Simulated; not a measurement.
# As2Cs2H4O8, PBE: a self-consistent calculation at fixed positions

Program: an electronic-structure code (development build), plane waves with its own PAW datasets. The cell matches entry 1530078 of the Crystallography Open Database, at 1.014 times its volume per atom.

## Input

Lengths are in Å, energies in eV and positions fractional. Keys for the starting density, mixing and convergence are left out.

```yaml
crystal:
  lattice:
    - [0.0, 5.577651, 3.953536]
    - [0.0, -5.577651, 3.953536]
    - [5.785124, 0.0, -3.953536]
  atoms:
    - { symbol: As, position: [0.0, 0.0, 0.0] }
    - { symbol: As, position: [0.75, 0.25, 0.5] }
    - { symbol: Cs, position: [0.4877, 0.4877, 0.0] }
    - { symbol: Cs, position: [0.2377, 0.7377, 0.5] }
    - { symbol: H, position: [0.0057, 0.6463, 0.9194] }
    - { symbol: H, position: [0.7269, 0.0863, 0.0806] }
    - { symbol: H, position: [0.8363, 0.9769, 0.5806] }
    - { symbol: H, position: [0.3963, 0.2557, 0.4194] }
    - { symbol: O, position: [0.2167, 0.2729, 0.2388] }
    - { symbol: O, position: [0.0341, 0.9779, 0.7612] }
    - { symbol: O, position: [0.7279, 0.2841, 0.2612] }
    - { symbol: O, position: [0.0229, 0.4667, 0.7388] }
    - { symbol: O, position: [0.0244, 0.7852, 0.0554] }
    - { symbol: O, position: [0.7298, 0.969, 0.9446] }
    - { symbol: O, position: [0.719, 0.9798, 0.4446] }
    - { symbol: O, position: [0.5352, 0.2744, 0.5554] }
kpoints:
  mp_grid: { grid: [3, 3, 3], shift: [0.5, 0.5, 0.0] }
magnetization:
  spin_polarized: false
scf:
  occupations: { method: fermi_dirac }
  lower_state_search: "off"
hamiltonian:
  pseudopotentials: { kind: paw }
  xc: pbe
basis:
  ecutwfc: 420
```

## Result

- Free energy: -25658.4710 eV per cell, -1603.6544 eV per atom (its zero depends on the PAW datasets)
- Energy extrapolated to zero smearing: -25658.4710 eV per cell
- Valence electrons: 100
- k-points at the start of the run: 8
- Spin: not polarised

Electrons near each atom are the smooth valence density's integral over a sphere (radii in Å: As 1.40, Cs 1.40, H 0.66, O 0.95). The spheres may overlap, only waves up to 11 Å⁻¹ are summed, and the values aren't ionic charges.

| Atom | Electrons |
|---|---|
| As 1 | 16.60 |
| As 2 | 16.60 |
| Cs 3 | 6.70 |
| Cs 4 | 6.70 |
| H 5 | 0.91 |
| H 6 | 0.91 |
| H 7 | 0.91 |
| H 8 | 0.91 |
| O 9 | 5.72 |
| O 10 | 5.72 |
| O 11 | 5.72 |
| O 12 | 5.72 |
| O 13 | 5.93 |
| O 14 | 5.93 |
| O 15 | 5.93 |
| O 16 | 5.93 |

Long-wave Fourier components of the smooth valence density, as its integral over the cell times exp(-iG·r), in electrons:

| h k l | d, Å | Re | Im |
|---|---|---|---|
| 0 1 0 | 5.634 | 16.4 | -17.3 |
| 0 1 -1 | 5.634 | 17.3 | 16.4 |
| 1 0 0 | 5.634 | 17.3 | 16.4 |
| 1 0 -1 | 5.634 | 16.4 | -17.3 |
| 1 -1 1 | 4.015 | 33.6 | 0.00 |
| 1 -1 -1 | 4.015 | 33.6 | 0.00 |
| 0 1 1 | 3.310 | 2.32 | 17.2 |
| 0 1 -2 | 3.310 | 17.2 | -2.32 |
| 1 0 1 | 3.310 | 17.2 | -2.32 |
| 1 0 -2 | 3.310 | 2.32 | 17.2 |
| 1 1 0 | 3.264 | 27.6 | 19.3 |
| 1 1 -2 | 3.264 | 27.6 | 19.3 |
| 1 -2 0 | 3.231 | 17.3 | -1.31 |
| 1 -2 1 | 3.231 | 1.31 | 17.3 |

This state isn't known to be the ground state.
